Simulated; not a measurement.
# Mg2S2, HSE06: a self-consistent calculation at fixed positions

Program: an electronic-structure code (development build), plane waves with its own PAW datasets. The cell is strained, with displaced atoms. It was generated, and needn't be a real material.

## Input

Lengths are in Å, energies in eV and positions fractional. Keys for the starting density, mixing and convergence are left out.

```yaml
crystal:
  lattice:
    - [-2.594379, 5.141326, 2.565998]
    - [2.584922, -0.007973, 2.572487]
    - [2.580819, 2.565818, -0.00387]
  atoms:
    - { symbol: Mg, position: [0.997509, 0.008021, 0.028147] }
    - { symbol: Mg, position: [0.489353, 0.506354, 0.006947] }
    - { symbol: S, position: [0.23877, 0.766014, 0.464995] }
    - { symbol: S, position: [0.750125, 0.233621, 0.54046] }
kpoints:
  mp_grid: { grid: [2, 4, 4], shift: [0, 0, 0] }
magnetization:
  spin_polarized: false
scf:
  occupations: { method: fermi_dirac }
hamiltonian:
  pseudopotentials: { kind: paw }
  xc: hse06
basis:
  ecutwfc: 420
```

## Result

The hybrid ran on the mesh above. Its free energy and density were then corrected to a 3×6×6 mesh, by adding the change that a PBE run showed between the two meshes.

- Free energy: -5659.4058 eV per cell, -1414.8515 eV per atom (its zero depends on the PAW datasets)
- Valence electrons: 32
- k-points at the start of the run: 20
- Spin: not polarised

Electrons near each atom are the smooth valence density's integral over a sphere (radii in Å: Mg 1.40, S 1.32). The spheres may overlap, only waves up to 11 Å⁻¹ are summed, and the values aren't ionic charges.

| Atom | Electrons |
|---|---|
| Mg 1 | 9.08 |
| Mg 2 | 8.98 |
| S 3 | 5.54 |
| S 4 | 5.51 |

Long-wave Fourier components of the smooth valence density, as its integral over the cell times exp(-iG·r), in electrons:

| h k l | d, Å | Re | Im |
|---|---|---|---|
| 1 0 0 | 5.951 | 0.38 | -0.42 |
| 0 1 1 | 3.111 | 0.65 | -1.04 |
| 0 1 0 | 3.107 | 0.61 | -0.07 |
| 1 0 1 | 3.101 | -1.67 | -1.35 |
| 1 -1 0 | 2.981 | 8.71 | 1.05 |
| 2 0 0 | 2.975 | 8.68 | 0.79 |
| 0 0 1 | 2.974 | 8.77 | -1.49 |
| 1 1 1 | 2.968 | 8.65 | -1.73 |
| 1 -1 -1 | 2.585 | 16.8 | 2.79 |
| 1 1 0 | 2.573 | 17.1 | 0.08 |
| 2 0 1 | 2.570 | 16.8 | -0.16 |
| 2 -1 0 | 2.370 | -0.48 | -0.61 |
| 1 0 -1 | 2.366 | 0.59 | 0.56 |
| 2 1 1 | 2.356 | -0.77 | -1.59 |

This state isn't known to be the ground state.
